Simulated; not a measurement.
# Sr6B2N6, a composed functional: a self-consistent calculation at fixed positions

Program: an electronic-structure code (development build), plane waves with its own PAW datasets. The cell is a known structure type with other elements put in, then strained and with its atoms displaced. It was generated, and needn't be a real material.

## Input

Lengths are in Å, energies in eV and positions fractional. Keys for the starting density, mixing and convergence are left out.

```yaml
crystal:
  lattice:
    - [7.312387, 0.035769, 0.013993]
    - [-3.625217, 6.362151, 0.012401]
    - [0.009982, 0.015978, 5.265677]
  atoms:
    - { symbol: Sr, position: [0.355637, 0.282966, 0.252506] }
    - { symbol: Sr, position: [0.07294, 0.350159, 0.744088] }
    - { symbol: Sr, position: [0.728604, 0.070232, 0.254477] }
    - { symbol: Sr, position: [0.638751, 0.705327, 0.760604] }
    - { symbol: Sr, position: [0.933339, 0.652946, 0.237808] }
    - { symbol: Sr, position: [0.282432, 0.929542, 0.757537] }
    - { symbol: B, position: [0.327147, 0.672023, 0.251055] }
    - { symbol: B, position: [0.67098, 0.336176, 0.745305] }
    - { symbol: "N", position: [0.093281, 0.399736, 0.248936] }
    - { symbol: "N", position: [0.689965, 0.082096, 0.759929] }
    - { symbol: "N", position: [0.598983, 0.690346, 0.245501] }
    - { symbol: "N", position: [0.906519, 0.59849, 0.743975] }
    - { symbol: "N", position: [0.300666, 0.900538, 0.266986] }
    - { symbol: "N", position: [0.394119, 0.302537, 0.750877] }
kpoints:
  mp_grid: { grid: [3, 3, 4], shift: [0.0, 0.5, 0.5] }
magnetization:
  spin_polarized: false
scf:
  occupations: { method: gaussian, width: 0.0705 }
  lower_state_search: "off"
hamiltonian:
  pseudopotentials: { kind: paw }
  xc: { exchange: r2scan, correlation: pbesol }
basis:
  ecutwfc: 500
```

## Result

- Free energy: -24009.5638 eV per cell, -1714.9688 eV per atom (its zero depends on the PAW datasets)
- Energy extrapolated to zero smearing: -24009.5638 eV per cell
- Valence electrons: 96
- k-points at the start of the run: 18
- Spin: not polarised

Electrons near each atom are the smooth valence density's integral over a sphere (radii in Å: Sr 1.40, B 1.15, N 1.02). The spheres may overlap, only waves up to 11 Å⁻¹ are summed, and the values aren't ionic charges.

| Atom | Electrons |
|---|---|
| Sr 1 | 8.18 |
| Sr 2 | 8.17 |
| Sr 3 | 8.16 |
| Sr 4 | 8.20 |
| Sr 5 | 8.20 |
| Sr 6 | 8.18 |
| B 7 | 2.52 |
| B 8 | 2.43 |
| N 9 | 4.77 |
| N 10 | 4.73 |
| N 11 | 4.76 |
| N 12 | 4.77 |
| N 13 | 4.81 |
| N 14 | 4.77 |

Long-wave Fourier components of the smooth valence density, as its integral over the cell times exp(-iG·r), in electrons:

| h k l | d, Å | Re | Im |
|---|---|---|---|
| 0 1 0 | 6.380 | -4.23 | 0.34 |
| 1 0 0 | 6.371 | -3.64 | -0.62 |
| 1 -1 0 | 6.318 | -3.17 | 0.23 |
| 0 0 1 | 5.266 | 0.53 | 0.01 |
| 0 1 1 | 4.073 | 3.39 | 0.69 |
| 1 0 1 | 4.071 | -3.15 | -0.01 |
| 0 1 -1 | 4.049 | -3.74 | 1.06 |
| 1 0 -1 | 4.046 | 2.79 | 1.67 |
| 1 -1 1 | 4.045 | 3.78 | -0.12 |
| 1 -1 -1 | 4.044 | -2.74 | -0.18 |
| 1 1 0 | 3.692 | -20.1 | -0.28 |
| 1 -2 0 | 3.661 | -21.7 | 1.04 |
| 2 -1 0 | 3.656 | -21.8 | 0.44 |
| 0 2 0 | 3.190 | -7.32 | -0.38 |

This state isn't known to be the ground state.
